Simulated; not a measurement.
# O8Cl4Cd4Bi4, r2SCAN: a self-consistent calculation at fixed positions

Program: an electronic-structure code (development build), plane waves with its own PAW datasets. The cell is disordered. It was generated, and needn't be a real material.

## Input

Lengths are in Å, energies in eV and positions fractional. Keys for the starting density, mixing and convergence are left out.

```yaml
crystal:
  lattice:
    - [6.92717, 0.235235, 0.174494]
    - [0.107441, 8.677487, 0.060233]
    - [-0.105042, -1.101289, 6.472643]
  atoms:
    - { symbol: O, position: [0.7818, 0.266578, 0.799104] }
    - { symbol: O, position: [0.106224, 0.289443, 0.66681] }
    - { symbol: O, position: [0.292249, 0.436757, 0.453492] }
    - { symbol: O, position: [0.490334, 0.58934, 0.366417] }
    - { symbol: O, position: [0.602286, 0.060954, 0.873031] }
    - { symbol: O, position: [0.560298, 0.457786, 0.595226] }
    - { symbol: O, position: [0.808516, 0.045244, 0.131433] }
    - { symbol: O, position: [0.247216, 0.691948, 0.259186] }
    - { symbol: Cl, position: [0.023637, 0.827466, 0.089289] }
    - { symbol: Cl, position: [0.09241, 0.067795, 0.361481] }
    - { symbol: Cl, position: [0.742947, 0.746341, 0.296501] }
    - { symbol: Cl, position: [0.843742, 0.526758, 0.995104] }
    - { symbol: Cd, position: [0.452894, 0.170372, 0.557221] }
    - { symbol: Cd, position: [0.91868, 0.504854, 0.497191] }
    - { symbol: Cd, position: [0.134186, 0.301886, 0.106682] }
    - { symbol: Cd, position: [0.43034, 0.924432, 0.147582] }
    - { symbol: Bi, position: [0.960696, 0.985116, 0.741353] }
    - { symbol: Bi, position: [0.59888, 0.760448, 0.712964] }
    - { symbol: Bi, position: [0.597282, 0.311598, 0.161567] }
    - { symbol: Bi, position: [0.243313, 0.567243, 0.846203] }
kpoints:
  mp_grid: { grid: [3, 2, 3], shift: [0.5, 0.0, 0.0] }
magnetization:
  spin_polarized: false
scf:
  occupations: { method: gaussian, width: 0.1066 }
  lower_state_search: "off"
hamiltonian:
  pseudopotentials: { kind: paw }
  xc: r2scan
total_charge: -1
basis:
  ecutwfc: 500
```

## Result

- Free energy: -91564.1009 eV per cell, -4578.2050 eV per atom (its zero depends on the PAW datasets)
- Energy extrapolated to zero smearing: -91564.0597 eV per cell
- Valence electrons: 217
- k-points at the start of the run: 10
- Spin: not polarised

Electrons near each atom are the smooth valence density's integral over a sphere (radii in Å: O 0.95, Cl 1.28, Cd 1.40, Bi 1.40). The spheres may overlap, only waves up to 11 Å⁻¹ are summed, and the values aren't ionic charges.

| Atom | Electrons |
|---|---|
| O 1 | 5.35 |
| O 2 | 5.38 |
| O 3 | 5.36 |
| O 4 | 5.31 |
| O 5 | 5.42 |
| O 6 | 5.40 |
| O 7 | 5.39 |
| O 8 | 5.33 |
| Cl 9 | 6.23 |
| Cl 10 | 6.21 |
| Cl 11 | 6.21 |
| Cl 12 | 6.22 |
| Cd 13 | 18.47 |
| Cd 14 | 18.48 |
| Cd 15 | 18.50 |
| Cd 16 | 18.50 |
| Bi 17 | 12.51 |
| Bi 18 | 12.65 |
| Bi 19 | 12.53 |
| Bi 20 | 12.57 |

Long-wave Fourier components of the smooth valence density, as its integral over the cell times exp(-iG·r), in electrons:

| h k l | d, Å | Re | Im |
|---|---|---|---|
| 0 1 0 | 8.555 | -8.85 | -17.4 |
| 1 0 0 | 6.926 | -8.86 | -4.21 |
| 0 0 1 | 6.480 | -1.73 | -6.47 |
| 0 1 -1 | 5.621 | 19.1 | 6.23 |
| 1 1 0 | 5.513 | -23.5 | -0.46 |
| 1 -1 0 | 5.262 | -7.55 | 8.19 |
| 0 1 1 | 4.806 | 18.9 | 2.47 |
| 1 0 1 | 4.758 | -5.72 | -0.14 |
| 1 0 -1 | 4.707 | 19.8 | -10.4 |
| 1 1 -1 | 4.412 | 23.5 | -3.81 |
| 1 -1 1 | 4.318 | -22.3 | 30.4 |
| 0 2 0 | 4.278 | 8.32 | 4.93 |
| 1 1 1 | 4.014 | -1.02 | 6.10 |
| 1 -1 -1 | 3.886 | -3.22 | 15.1 |

This state isn't known to be the ground state.
